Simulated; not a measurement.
# TiS4Li2, r2SCAN +U: a self-consistent calculation at fixed positions

Program: an electronic-structure code (development build), plane waves with its own PAW datasets. The cell is a crystal's, with a point defect. It was generated, and needn't be a real material.

## Input

Lengths are in Å, energies in eV and positions fractional. Keys for the starting density, mixing and convergence are left out.

```yaml
crystal:
  lattice:
    - [5.333321, 3.15036, 0.07771]
    - [-1.710888, 3.034511, -0.020082]
    - [1.898688, 3.101455, 6.262376]
  symmetry: { detect: false, time_reversal: true }
  atoms:
    - { symbol: Ti, position: [0.49144, 0.448445, 0.991587], spin: 1.0 }
    - { symbol: S, position: [0.037264, 0.463163, 0.231128] }
    - { symbol: S, position: [0.563879, 0.873843, 0.243245] }
    - { symbol: S, position: [0.472022, 0.107867, 0.757574] }
    - { symbol: S, position: [0.933651, 0.631884, 0.769991] }
    - { symbol: Li, position: [0.213997, 0.259285, 0.474108] }
    - { symbol: Li, position: [0.762627, 0.710145, 0.519204] }
kpoints:
  mp_grid: { grid: [4, 5, 3], shift: [0.0, 0.5, 0.5] }
magnetization:
  spin_polarized: true
scf:
  occupations: { method: fermi_dirac }
  lower_state_search: "off"
hamiltonian:
  pseudopotentials: { kind: paw }
  xc: r2scan
  hubbard:
    projectors: all-electron-ortho-atomic
    sites: [{ l: d, u: 7.47, j: 0.74, site: 0 }]
    double_counting: amf
basis:
  ecutwfc: 500
```

## Result

- Free energy: -6544.7521 eV per cell, -934.9646 eV per atom (its zero depends on the PAW datasets)
- Energy extrapolated to zero smearing: -6544.6979 eV per cell
- Valence electrons: 42
- k-points at the start of the run: 31
- Spin: collinear
- Total spin moment of the cell: about -1.8 μB

Electrons near each atom are the smooth valence density's integral over a sphere (radii in Å: Ti 1.40, S 1.32, Li 1.40). The spheres may overlap, only waves up to 11 Å⁻¹ are summed, and the values aren't ionic charges. The spin moments are the program's own, from other spheres that don't overlap.

| Atom | Electrons | Spin moment, μB |
|---|---|---|
| Ti 1 | 10.87 | 0.48 |
| S 2 | 5.11 | -0.54 |
| S 3 | 5.15 | -0.36 |
| S 4 | 5.34 | -0.15 |
| S 5 | 5.11 | -0.61 |
| Li 6 | 2.69 | -0.01 |
| Li 7 | 2.91 | -0.01 |

Eigenvalues of the Hubbard occupation matrices (spin up; spin down):

- Ti 1 3d: 0.08 0.09 0.20 0.32 0.92; 0.05 0.10 0.11 0.32 0.41

Long-wave Fourier components of the smooth valence density, as its integral over the cell times exp(-iG·r), in electrons:

| h k l | d, Å | Re | Im |
|---|---|---|---|
| 0 0 1 | 6.232 | 7.02 | 0.45 |
| 1 0 1 | 5.602 | -11.0 | -1.68 |
| 1 0 0 | 5.489 | -9.29 | 1.38 |
| 1 0 2 | 3.491 | -6.30 | -2.36 |
| 1 0 -1 | 3.410 | -7.25 | 0.47 |
| 0 1 0 | 3.365 | -8.59 | -0.79 |
| 0 1 1 | 3.344 | -6.41 | -1.53 |
| 0 0 2 | 3.116 | 0.07 | 1.06 |
| 2 0 1 | 3.096 | 5.19 | 1.86 |
| 1 1 1 | 3.062 | 6.10 | 4.29 |
| 1 -1 0 | 3.009 | 4.56 | -2.92 |
| 2 0 2 | 2.801 | -4.19 | 1.12 |
| 1 1 2 | 2.751 | 10.4 | 1.33 |
| 1 1 0 | 2.746 | -5.29 | 2.99 |

This state isn't known to be the ground state.
